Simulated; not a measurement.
# Ge4Ru4, a composed functional: a self-consistent calculation at fixed positions

Program: an electronic-structure code (development build), plane waves with its own PAW datasets. The cell is a crystal's, with a point defect. It was generated, and needn't be a real material.

## Input

Lengths are in Å, energies in eV and positions fractional. Keys for the starting density, mixing and convergence are left out.

```yaml
crystal:
  lattice:
    - [4.722649, 0.039256, 0.028776]
    - [0.052133, 6.240583, -0.020643]
    - [0.024104, -0.013021, 3.946853]
  atoms:
    - { symbol: Ge, position: [0.123682, 0.178745, 0.236422] }
    - { symbol: Ru, position: [0.870666, 0.827231, 0.755424] }
    - { symbol: Ru, position: [0.638427, 0.321372, 0.743976] }
    - { symbol: Ru, position: [0.383589, 0.677004, 0.26428] }
    - { symbol: Ge, position: [0.638364, 0.039859, 0.246216] }
    - { symbol: Ge, position: [0.363965, 0.965488, 0.759281] }
    - { symbol: Ru, position: [0.144912, 0.477406, 0.739862] }
    - { symbol: Ge, position: [0.859379, 0.537799, 0.244681] }
kpoints:
  mp_grid: { grid: [4, 3, 5], shift: [0.0, 0.5, 0.0] }
magnetization:
  spin_polarized: false
scf:
  occupations: { method: cold, width: 0.2112 }
  lower_state_search: "off"
hamiltonian:
  pseudopotentials: { kind: paw }
  xc: { exchange: { b88: 0.81, pbe: 0.19 }, correlation: pbe }
basis:
  ecutwfc: 420
```

## Result

- Free energy: -40777.2580 eV per cell, -5097.1572 eV per atom (its zero depends on the PAW datasets)
- Energy extrapolated to zero smearing: -40777.2627 eV per cell
- Valence electrons: 120
- k-points at the start of the run: 31
- Spin: not polarised

Electrons near each atom are the smooth valence density's integral over a sphere (radii in Å: Ge 1.40, Ru 1.40). The spheres may overlap, only waves up to 11 Å⁻¹ are summed, and the values aren't ionic charges.

| Atom | Electrons |
|---|---|
| Ge 1 | 13.18 |
| Ru 2 | 15.35 |
| Ru 3 | 15.33 |
| Ru 4 | 15.33 |
| Ge 5 | 13.53 |
| Ge 6 | 13.50 |
| Ru 7 | 15.61 |
| Ge 8 | 13.62 |

Long-wave Fourier components of the smooth valence density, as the integral over the cell of the density times exp(-iG·r), in electrons:

| h k l | d, Å | Re | Im |
|---|---|---|---|
| 0 1 0 | 6.240 | -2.05 | 1.63 |
| 1 0 0 | 4.722 | -0.60 | 1.39 |
| 0 0 1 | 3.947 | 0.36 | 1.61 |
| 1 1 0 | 3.796 | -12.2 | 0.99 |
| 1 -1 0 | 3.735 | -14.4 | 1.21 |
| 0 1 -1 | 3.346 | 2.69 | -0.88 |
| 0 1 1 | 3.325 | 1.89 | -0.53 |
| 0 2 0 | 3.120 | 11.8 | -1.83 |
| 1 0 1 | 3.047 | 3.15 | 1.04 |
| 1 0 -1 | 3.010 | -1.15 | -0.06 |
| 1 1 1 | 2.744 | -19.5 | -0.08 |
| 1 -1 1 | 2.732 | 17.7 | -2.84 |
| 1 1 -1 | 2.728 | 16.2 | -2.10 |
| 1 -1 -1 | 2.694 | -15.7 | 0.39 |

This state isn't known to be the ground state.
